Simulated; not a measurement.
# Li2S2Rb2, HSE06: a self-consistent calculation at fixed positions

Program: an electronic-structure code (development build), plane waves with its own PAW datasets. The cell is strained, with displaced atoms. It was generated, and needn't be a real material.

## Input

Lengths are in Å, energies in eV and positions fractional. Keys for the starting density, mixing and convergence are left out.

```yaml
crystal:
  lattice:
    - [4.448423, 0.015527, 0.010636]
    - [0.015527, 4.377173, -0.011338]
    - [0.017443, -0.018594, 7.230169]
  atoms:
    - { symbol: Li, position: [0.038852, 0.990184, 0.018196] }
    - { symbol: Li, position: [0.554412, 0.51655, 0.010608] }
    - { symbol: S, position: [0.041566, 0.536585, 0.149379] }
    - { symbol: S, position: [0.499076, 0.966, 0.830187] }
    - { symbol: Rb, position: [0.013231, 0.552793, 0.673378] }
    - { symbol: Rb, position: [0.422508, 0.961598, 0.328047] }
kpoints:
  mp_grid: { grid: [2, 3, 2], shift: [0, 0, 0] }
magnetization:
  spin_polarized: false
scf:
  occupations: { method: fermi_dirac }
hamiltonian:
  pseudopotentials: { kind: paw }
  xc: hse06
basis:
  ecutwfc: 420
```

## Result

The hybrid ran on the mesh above. Its free energy and density were then corrected to a 4×4×3 mesh, by adding the change that a PBE run showed between the two meshes.

- Free energy: -8761.1078 eV per cell, -1460.1846 eV per atom (its zero depends on the PAW datasets)
- Valence electrons: 36
- k-points at the start of the run: 8
- Spin: not polarised

Electrons near each atom are the smooth valence density's integral over a sphere (radii in Å: Li 1.40, S 1.32, Rb 1.40). The spheres may overlap, only waves up to 11 Å⁻¹ are summed, and the values aren't ionic charges.

| Atom | Electrons |
|---|---|
| Li 1 | 3.01 |
| Li 2 | 2.91 |
| S 3 | 5.43 |
| S 4 | 5.35 |
| Rb 5 | 7.50 |
| Rb 6 | 7.52 |

Long-wave Fourier components of the smooth valence density, as the integral over the cell of the density times exp(-iG·r), in electrons:

| h k l | d, Å | Re | Im |
|---|---|---|---|
| 0 0 1 | 7.230 | 4.09 | 0.00 |
| 1 0 0 | 4.448 | 0.59 | -4.29 |
| 0 1 0 | 4.377 | 0.16 | 5.69 |
| 1 0 1 | 3.797 | -2.45 | 3.42 |
| 1 0 -1 | 3.780 | 2.73 | -1.44 |
| 0 1 -1 | 3.753 | -0.10 | 2.71 |
| 0 1 1 | 3.736 | -0.86 | -3.00 |
| 0 0 2 | 3.615 | -4.88 | -1.09 |
| 1 1 0 | 3.131 | -9.24 | -1.56 |
| 1 -1 0 | 3.109 | -10.6 | -2.47 |
| 1 1 -1 | 2.873 | 6.43 | 1.05 |
| 1 1 1 | 2.873 | 1.78 | -1.42 |
| 1 -1 1 | 2.864 | 4.01 | -0.19 |
| 1 -1 -1 | 2.849 | 4.98 | 0.63 |

This state isn't known to be the ground state.
